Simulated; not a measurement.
# Si8Ni2Ce3, PBE: a self-consistent calculation at fixed positions

Program: an electronic-structure code (development build), plane waves with its own PAW datasets. The cell matches entry 1528894 of the Crystallography Open Database, at 1.002 times its volume per atom.

## Input

Lengths are in Å, energies in eV and positions fractional. Keys for the starting density, mixing and convergence are left out.

```yaml
crystal:
  lattice:
    - [4.087723, 0.0, 0.0]
    - [2.043862, -12.986552, 0.0]
    - [0.0, 0.0, -4.181386]
  atoms:
    - { symbol: Si, position: [0.4077, 0.1846, 0.0] }
    - { symbol: Si, position: [0.5923, 0.8154, 0.0] }
    - { symbol: Si, position: [0.4534, 0.0932, 0.5] }
    - { symbol: Si, position: [0.5466, 0.9068, 0.5] }
    - { symbol: Si, position: [0.224, 0.552, 0.0] }
    - { symbol: Si, position: [0.776, 0.448, 0.0] }
    - { symbol: Ni, position: [0.1335, 0.733, 0.0] }
    - { symbol: Ni, position: [0.8665, 0.267, 0.0] }
    - { symbol: Ce, position: [0.0, 0.0, 0.0] }
    - { symbol: Si, position: [0.0941, 0.8118, 0.5] }
    - { symbol: Si, position: [0.9059, 0.1882, 0.5] }
    - { symbol: Ce, position: [0.3162, 0.3676, 0.5] }
    - { symbol: Ce, position: [0.6838, 0.6324, 0.5] }
kpoints:
  mp_grid: { grid: [5, 2, 4], shift: [0.5, 0.0, 0.0] }
magnetization:
  spin_polarized: false
scf:
  occupations: { method: fermi_dirac }
  lower_state_search: "off"
hamiltonian:
  pseudopotentials: { kind: paw }
  xc: pbe
basis:
  ecutwfc: 420
```

## Result

- Free energy: -36500.7678 eV per cell, -2807.7514 eV per atom (its zero depends on the PAW datasets)
- Energy extrapolated to zero smearing: -36500.4814 eV per cell
- Valence electrons: 104
- k-points at the start of the run: 18
- Spin: not polarised

Electrons near each atom are the smooth valence density's integral over a sphere (radii in Å: Si 1.40, Ni 1.38, Ce 1.40). The spheres may overlap, only waves up to 11 Å⁻¹ are summed, and the values aren't ionic charges.

| Atom | Electrons |
|---|---|
| Si 1 | 3.66 |
| Si 2 | 3.66 |
| Si 3 | 3.82 |
| Si 4 | 3.82 |
| Si 5 | 3.49 |
| Si 6 | 3.49 |
| Ni 7 | 18.13 |
| Ni 8 | 18.13 |
| Ce 9 | 9.42 |
| Si 10 | 3.65 |
| Si 11 | 3.65 |
| Ce 12 | 9.37 |
| Ce 13 | 9.37 |

Long-wave Fourier components of the smooth valence density, as its integral over the cell times exp(-iG·r), in electrons:

| h k l | d, Å | Re | Im |
|---|---|---|---|
| 0 1 0 | 12.987 | -2.77 | 0.00 |
| 0 2 0 | 6.493 | -26.4 | 0.00 |
| 0 3 0 | 4.329 | 17.4 | 0.00 |
| 0 0 1 | 4.181 | 23.8 | 0.00 |
| 1 1 0 | 4.038 | 18.6 | 0.00 |
| 1 0 0 | 4.038 | 18.6 | 0.00 |
| 0 1 1 | 3.980 | 5.66 | 0.00 |
| 0 1 -1 | 3.980 | 5.66 | 0.00 |
| 1 2 0 | 3.696 | -10.3 | 0.00 |
| 1 -1 0 | 3.696 | -10.3 | 0.00 |
| 0 2 1 | 3.515 | -20.3 | 0.00 |
| 0 2 -1 | 3.515 | -20.3 | 0.00 |
| 0 4 0 | 3.247 | 19.4 | 0.00 |
| 1 3 0 | 3.212 | -16.1 | 0.00 |

This state isn't known to be the ground state.
